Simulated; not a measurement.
# Hg2Be2Na2, r2SCAN: a self-consistent calculation at fixed positions

Program: an electronic-structure code (development build), plane waves with its own PAW datasets. The cell is a known structure type with other elements put in, at an estimated volume. It was generated, and needn't be a real material.

## Input

Lengths are in Å, energies in eV and positions fractional. Keys for the starting density, mixing and convergence are left out.

```yaml
crystal:
  lattice:
    - [4.135437, 0.0, 0.0]
    - [-2.067719, 3.581394, 0.0]
    - [0.0, 0.0, 9.300742]
  atoms:
    - { symbol: Hg, position: [0.3333, 0.6667, 0.25] }
    - { symbol: Hg, position: [0.6666, 0.3333, 0.75] }
    - { symbol: Be, position: [0.3333, 0.6667, 0.75] }
    - { symbol: Be, position: [0.6666, 0.3333, 0.25] }
    - { symbol: Na, position: [0.0, 0.0, 0.0] }
    - { symbol: Na, position: [0.0, 0.0, 0.5] }
kpoints:
  mp_grid: { grid: [5, 5, 2], shift: [0.0, 0.0, 0.5] }
magnetization:
  spin_polarized: false
scf:
  occupations: { method: gaussian, width: 0.0701 }
  lower_state_search: "off"
hamiltonian:
  pseudopotentials: { kind: paw }
  xc: r2scan
basis:
  ecutwfc: 500
```

## Result

- Free energy: -30817.9841 eV per cell, -5136.3307 eV per atom (its zero depends on the PAW datasets)
- Energy extrapolated to zero smearing: -30817.9802 eV per cell
- Valence electrons: 62
- k-points at the start of the run: 9
- Spin: not polarised

Electrons near each atom are the smooth valence density's integral over a sphere (radii in Å: Hg 1.40, Be 1.31, Na 1.40). The spheres may overlap, only waves up to 11 Å⁻¹ are summed, and the values aren't ionic charges.

| Atom | Electrons |
|---|---|
| Hg 1 | 18.70 |
| Hg 2 | 18.70 |
| Be 3 | 1.71 |
| Be 4 | 1.71 |
| Na 5 | 8.22 |
| Na 6 | 8.22 |

Long-wave Fourier components of the smooth valence density, as its integral over the cell times exp(-iG·r), in electrons:

| h k l | d, Å | Re | Im |
|---|---|---|---|
| 0 0 2 | 4.650 | -19.5 | 0.00 |
| 0 1 0 | 3.581 | -0.75 | 0.00 |
| 1 0 0 | 3.581 | -0.75 | 0.00 |
| 1 -1 0 | 3.581 | -0.75 | 0.00 |
| 0 1 1 | 3.342 | 22.3 | 0.00 |
| 0 1 -1 | 3.342 | -22.3 | 0.00 |
| 1 -1 1 | 3.342 | 22.3 | 0.01 |
| 1 -1 -1 | 3.342 | -22.3 | -0.01 |
| 1 0 1 | 3.342 | -22.3 | -0.01 |
| 1 0 -1 | 3.342 | 22.3 | 0.01 |
| 0 1 2 | 2.837 | 25.2 | 0.00 |
| 0 1 -2 | 2.837 | 25.2 | 0.00 |
| 1 0 2 | 2.837 | 25.2 | 0.00 |
| 1 0 -2 | 2.837 | 25.2 | 0.00 |

This state isn't known to be the ground state.
